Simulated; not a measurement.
# Ni7Ag7O14, PBEsol: a self-consistent calculation at fixed positions

Program: an electronic-structure code (development build), plane waves with its own PAW datasets. The cell is a slab in vacuum. It was generated, and needn't be a real material.

## Input

Lengths are in Å, energies in eV and positions fractional. Keys for the starting density, mixing and convergence are left out.

```yaml
crystal:
  lattice:
    - [5.306792, 0.0, 0.0]
    - [-1.114891, 6.312856, 0.0]
    - [0.0, 0.0, 22.690037]
  atoms:
    - { symbol: Ni, position: [0.6583, 0.461276, 0.021349] }
    - { symbol: Ni, position: [0.170629, 0.406158, 0.081153] }
    - { symbol: Ni, position: [0.659766, 0.335668, 0.143082] }
    - { symbol: Ni, position: [0.174596, 0.306827, 0.206775] }
    - { symbol: Ni, position: [0.623941, 0.219817, 0.268381] }
    - { symbol: Ni, position: [0.1647, 0.19221, 0.324528] }
    - { symbol: Ni, position: [0.658079, 0.075584, 0.394945] }
    - { symbol: Ag, position: [0.42029, 0.952682, 0.048172] }
    - { symbol: Ag, position: [0.906459, 0.880211, 0.109543] }
    - { symbol: Ag, position: [0.383347, 0.810666, 0.172133] }
    - { symbol: Ag, position: [0.903792, 0.761693, 0.232265] }
    - { symbol: Ag, position: [0.39507, 0.683165, 0.302331] }
    - { symbol: Ag, position: [0.895841, 0.648622, 0.360676] }
    - { symbol: Ag, position: [0.40197, 0.528135, 0.423612] }
    - { symbol: O, position: [0.979592, 0.340569, 0.013364] }
    - { symbol: O, position: [0.476933, 0.301308, 0.063776] }
    - { symbol: O, position: [0.955618, 0.188424, 0.134544] }
    - { symbol: O, position: [0.472329, 0.145462, 0.197521] }
    - { symbol: O, position: [0.945182, 0.056404, 0.254652] }
    - { symbol: O, position: [0.449735, 0.008418, 0.32276] }
    - { symbol: O, position: [0.934048, 0.949487, 0.382314] }
    - { symbol: O, position: [0.363512, 0.61096, 0.026167] }
    - { symbol: O, position: [0.848249, 0.545295, 0.091601] }
    - { symbol: O, position: [0.361515, 0.489912, 0.157407] }
    - { symbol: O, position: [0.837292, 0.412973, 0.214088] }
    - { symbol: O, position: [0.305913, 0.35883, 0.274796] }
    - { symbol: O, position: [0.844495, 0.291998, 0.338616] }
    - { symbol: O, position: [0.368278, 0.250067, 0.410881] }
kpoints:
  mp_grid: { grid: [4, 3, 1], shift: [0.0, 0.5, 0.0] }
magnetization:
  spin_polarized: false
scf:
  occupations: { method: fermi_dirac }
  lower_state_search: "off"
hamiltonian:
  pseudopotentials: { kind: paw }
  xc: pbesol
basis:
  ecutwfc: 420
```

## Result

- Free energy: -101111.6724 eV per cell, -3611.1312 eV per atom (its zero depends on the PAW datasets)
- Energy extrapolated to zero smearing: -101111.3316 eV per cell
- Valence electrons: 343
- k-points at the start of the run: 7
- Spin: not polarised

Electrons near each atom are the smooth valence density's integral over a sphere (radii in Å: Ni 1.38, Ag 1.40, O 0.95). The spheres may overlap, only waves up to 11 Å⁻¹ are summed, and the values aren't ionic charges.

| Atom | Electrons |
|---|---|
| Ni 1 | 18.70 |
| Ni 2 | 18.30 |
| Ni 3 | 18.44 |
| Ni 4 | 18.81 |
| Ni 5 | 18.34 |
| Ni 6 | 18.54 |
| Ni 7 | 17.84 |
| Ag 8 | 17.90 |
| Ag 9 | 18.08 |
| Ag 10 | 18.06 |
| Ag 11 | 18.17 |
| Ag 12 | 18.06 |
| Ag 13 | 18.09 |
| Ag 14 | 18.36 |
| O 15 | 5.45 |
| O 16 | 5.78 |
| O 17 | 5.58 |
| O 18 | 5.63 |
| O 19 | 5.56 |
| O 20 | 5.56 |
| O 21 | 5.56 |
| O 22 | 5.48 |
| O 23 | 5.58 |
| O 24 | 5.65 |
| O 25 | 5.57 |
| O 26 | 5.86 |
| O 27 | 5.53 |
| O 28 | 5.60 |

Long-wave Fourier components of the smooth valence density, as its integral over the cell times exp(-iG·r), in electrons:

| h k l | d, Å | Re | Im |
|---|---|---|---|
| 0 0 1 | 22.690 | 50.1 | -238 |
| 0 0 2 | 11.345 | -42.5 | -20.6 |
| 0 0 3 | 7.563 | 36.5 | -54.2 |
| 0 1 0 | 6.313 | -26.0 | -34.4 |
| 0 1 1 | 6.082 | -42.5 | -0.67 |
| 0 1 -1 | 6.082 | 6.54 | -12.8 |
| 0 0 4 | 5.673 | -25.3 | -30.0 |
| 0 1 2 | 5.516 | -23.8 | 18.8 |
| 0 1 -2 | 5.516 | -17.7 | -3.31 |
| 1 0 0 | 5.226 | -25.6 | -1.50 |
| 1 0 1 | 5.093 | -3.18 | 7.54 |
| 1 0 -1 | 5.093 | 2.79 | -6.69 |
| 0 1 3 | 4.846 | 0.20 | 8.56 |
| 0 1 -3 | 4.846 | -4.17 | -15.8 |

This state isn't known to be the ground state.
